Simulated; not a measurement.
# Ir2B2Ba, r2SCAN: a self-consistent calculation at fixed positions

Program: an electronic-structure code (development build), plane waves with its own PAW datasets. The cell is strained, with displaced atoms. It was generated, and needn't be a real material.

## Input

Lengths are in Å, energies in eV and positions fractional. Keys for the starting density, mixing and convergence are left out.

```yaml
crystal:
  lattice:
    - [-0.016087, 3.9264, -0.042737]
    - [3.835545, -0.016087, -0.026327]
    - [1.947887, 2.017101, -5.427393]
  atoms:
    - { symbol: Ir, position: [0.754897, 0.240779, 0.514217] }
    - { symbol: Ir, position: [0.231973, 0.764174, 0.507728] }
    - { symbol: B, position: [0.351839, 0.372533, 0.242927] }
    - { symbol: B, position: [0.645156, 0.608619, 0.757109] }
    - { symbol: Ba, position: [0.973653, 0.993235, 0.004339] }
kpoints:
  mp_grid: { grid: [5, 5, 4], shift: [0.0, 0.0, 0.0] }
magnetization:
  spin_polarized: false
scf:
  occupations: { method: fermi_dirac, width: 0.0209 }
  lower_state_search: "off"
hamiltonian:
  pseudopotentials: { kind: paw }
  xc: r2scan
basis:
  ecutwfc: 500
```

## Result

- Free energy: -30174.7848 eV per cell, -6034.9570 eV per atom (its zero depends on the PAW datasets)
- Energy extrapolated to zero smearing: -30174.7822 eV per cell
- Valence electrons: 50
- k-points at the start of the run: 51
- Spin: not polarised

Electrons near each atom are the smooth valence density's integral over a sphere (radii in Å: Ir 1.40, B 1.15, Ba 1.40). The spheres may overlap, only waves up to 11 Å⁻¹ are summed, and the values aren't ionic charges.

| Atom | Electrons |
|---|---|
| Ir 1 | 16.08 |
| Ir 2 | 16.08 |
| B 3 | 2.53 |
| B 4 | 2.63 |
| Ba 5 | 7.51 |

Long-wave Fourier components of the smooth valence density, as its integral over the cell times exp(-iG·r), in electrons:

| h k l | d, Å | Re | Im |
|---|---|---|---|
| 0 0 1 | 5.391 | -21.4 | 1.79 |
| 1 0 1 | 3.716 | -0.38 | 0.70 |
| 1 0 0 | 3.662 | 4.24 | 0.84 |
| 0 1 1 | 3.630 | 0.99 | 0.03 |
| 0 1 0 | 3.598 | 3.80 | 0.02 |
| 1 -1 0 | 2.755 | -12.8 | -0.81 |
| 1 1 1 | 2.732 | -13.0 | 1.45 |
| 0 0 2 | 2.696 | 18.0 | -2.59 |
| 1 0 2 | 2.681 | 5.77 | 0.10 |
| 0 1 2 | 2.641 | 4.53 | -0.05 |
| 1 0 -1 | 2.622 | 3.13 | 0.41 |
| 0 1 -1 | 2.604 | 2.14 | 0.17 |
| 1 1 2 | 2.462 | 18.2 | -1.42 |
| 1 -1 1 | 2.459 | 18.1 | 0.01 |

This state isn't known to be the ground state.
